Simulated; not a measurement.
# Mn2WSnIrLiIn2, PBE: a self-consistent calculation at fixed positions

Program: an electronic-structure code (development build), plane waves with its own PAW datasets. The cell is a stack of two films. It was generated, and needn't be a real material.

## Input

Lengths are in Å, energies in eV and positions fractional. Keys for the starting density, mixing and convergence are left out.

```yaml
crystal:
  lattice:
    - [4.660397, -0.10858, -0.034703]
    - [-2.236166, -3.924927, -0.008055]
    - [-0.061987, 0.052402, 7.914802]
  atoms:
    - { symbol: Mn, position: [0.855072, 0.580258, 0.159619] }
    - { symbol: Mn, position: [0.199031, 0.254146, 0.387689] }
    - { symbol: W, position: [0.194007, 0.251502, 0.049576] }
    - { symbol: Sn, position: [0.519071, 0.901948, 0.267186] }
    - { symbol: Ir, position: [0.890877, 0.081619, 0.690226] }
    - { symbol: Li, position: [0.222397, 0.748392, 0.929176] }
    - { symbol: In, position: [0.553292, 0.395142, 0.804997] }
    - { symbol: In, position: [0.226196, 0.740581, 0.569429] }
kpoints:
  mp_grid: { grid: [5, 5, 3], shift: [0.5, 0.0, 0.5] }
magnetization:
  spin_polarized: false
scf:
  occupations: { method: fermi_dirac }
  lower_state_search: "off"
hamiltonian:
  pseudopotentials: { kind: paw }
  xc: pbe
basis:
  ecutwfc: 420
```

## Result

- Free energy: -47536.7128 eV per cell, -5942.0891 eV per atom (its zero depends on the PAW datasets)
- Energy extrapolated to zero smearing: -47536.5400 eV per cell
- Valence electrons: 104
- k-points at the start of the run: 38
- Spin: not polarised

Electrons near each atom are the smooth valence density's integral over a sphere (radii in Å: Mn 1.40, W 1.40, Sn 1.40, Ir 1.40, Li 1.40, In 1.40). The spheres may overlap, only waves up to 11 Å⁻¹ are summed, and the values aren't ionic charges.

| Atom | Electrons |
|---|---|
| Mn 1 | 14.37 |
| Mn 2 | 14.41 |
| W 3 | 12.35 |
| Sn 4 | 12.35 |
| Ir 5 | 15.85 |
| Li 6 | 3.30 |
| In 7 | 11.73 |
| In 8 | 11.65 |

Long-wave Fourier components of the smooth valence density, as its integral over the cell times exp(-iG·r), in electrons:

| h k l | d, Å | Re | Im |
|---|---|---|---|
| 0 0 1 | 7.914 | -2.49 | -5.72 |
| 1 0 0 | 4.103 | 7.24 | -10.2 |
| 0 1 0 | 3.976 | 0.10 | -10.3 |
| 0 0 2 | 3.957 | -14.0 | -10.4 |
| 1 -1 0 | 3.938 | 9.07 | 4.81 |
| 1 0 -1 | 3.671 | 3.91 | 8.06 |
| 1 0 1 | 3.614 | -7.99 | 10.8 |
| 0 1 -1 | 3.571 | -17.3 | -6.68 |
| 0 1 1 | 3.535 | -5.99 | 1.05 |
| 1 -1 -1 | 3.535 | 7.88 | -15.5 |
| 1 -1 1 | 3.517 | 2.70 | -10.1 |
| 1 0 -2 | 2.876 | -3.01 | -7.43 |
| 0 1 -2 | 2.822 | -17.6 | -1.13 |
| 1 0 2 | 2.821 | 19.2 | -37.9 |

This state isn't known to be the ground state.
